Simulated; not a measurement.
# Si7C8Re, r2SCAN: a self-consistent calculation at fixed positions

Program: an electronic-structure code (development build), plane waves with its own PAW datasets. The cell is a crystal's, with a point defect. It was generated, and needn't be a real material.

## Input

Lengths are in Å, energies in eV and positions fractional. Keys for the starting density, mixing and convergence are left out.

```yaml
crystal:
  lattice:
    - [1.543066, 2.644254, -0.090321]
    - [-1.543769, 2.64466, -0.041372]
    - [-0.320006, -2.260399, 19.000832]
  atoms:
    - { symbol: Si, position: [0.108579, 0.123904, 0.373195] }
    - { symbol: C, position: [0.03192, 0.042687, 0.094221] }
    - { symbol: C, position: [0.31609, 0.270091, 0.84562] }
    - { symbol: Re, position: [0.007561, 0.025148, 0.002993] }
    - { symbol: C, position: [0.646454, 0.682399, 0.963624] }
    - { symbol: Si, position: [0.229166, 0.270162, 0.750226] }
    - { symbol: Si, position: [0.47267, 0.551625, 0.497114] }
    - { symbol: Si, position: [0.647131, 0.58557, 0.878426] }
    - { symbol: Si, position: [0.719912, 0.70788, 0.123637] }
    - { symbol: C, position: [0.518022, 0.507615, 0.596836] }
    - { symbol: C, position: [0.735466, 0.772585, 0.215911] }
    - { symbol: Si, position: [0.882697, 0.916393, 0.628754] }
    - { symbol: C, position: [0.472425, 0.471118, 0.342055] }
    - { symbol: C, position: [0.90524, 0.899779, 0.720465] }
    - { symbol: Si, position: [0.434488, 0.381488, 0.24976] }
    - { symbol: C, position: [0.187832, 0.135605, 0.467807] }
kpoints:
  mp_grid: { grid: [7, 7, 1], shift: [0.0, 0.0, 0.5] }
magnetization:
  spin_polarized: false
scf:
  occupations: { method: gaussian, width: 0.1826 }
  lower_state_search: "off"
hamiltonian:
  pseudopotentials: { kind: paw }
  xc: r2scan
basis:
  ecutwfc: 500
```

## Result

- Free energy: -17363.0022 eV per cell, -1085.1876 eV per atom (its zero depends on the PAW datasets)
- Energy extrapolated to zero smearing: -17362.9634 eV per cell
- Valence electrons: 75
- k-points at the start of the run: 25
- Spin: not polarised

Electrons near each atom are the smooth valence density's integral over a sphere (radii in Å: Si 1.40, C 1.06, Re 1.40). The spheres may overlap, only waves up to 11 Å⁻¹ are summed, and the values aren't ionic charges.

| Atom | Electrons |
|---|---|
| Si 1 | 4.87 |
| C 2 | 4.75 |
| C 3 | 4.40 |
| Re 4 | 15.08 |
| C 5 | 4.79 |
| Si 6 | 4.83 |
| Si 7 | 4.72 |
| Si 8 | 5.20 |
| Si 9 | 4.97 |
| C 10 | 4.35 |
| C 11 | 4.43 |
| Si 12 | 4.95 |
| C 13 | 4.47 |
| C 14 | 4.47 |
| Si 15 | 4.87 |
| C 16 | 4.48 |

Long-wave Fourier components of the smooth valence density, as its integral over the cell times exp(-iG·r), in electrons:

| h k l | d, Å | Re | Im |
|---|---|---|---|
| 0 0 1 | 18.931 | 11.3 | -0.20 |
| 0 0 2 | 9.466 | 10.2 | -0.24 |
| 0 0 3 | 6.310 | 10.0 | -0.55 |
| 0 0 4 | 4.733 | 8.50 | 0.18 |
| 0 0 5 | 3.786 | 7.65 | -0.87 |
| 0 0 6 | 3.155 | 7.21 | -0.41 |
| 0 0 7 | 2.704 | 5.85 | -2.01 |
| 1 0 -1 | 2.664 | 7.63 | 2.53 |
| 0 1 0 | 2.664 | 6.31 | -0.45 |
| 0 1 -1 | 2.654 | 7.43 | 1.55 |
| 1 0 0 | 2.653 | 4.39 | 0.36 |
| 1 1 -1 | 2.645 | 5.43 | -1.75 |
| 1 0 -2 | 2.624 | 1.65 | 1.94 |
| 0 1 1 | 2.622 | 9.33 | 1.88 |

This state isn't known to be the ground state.
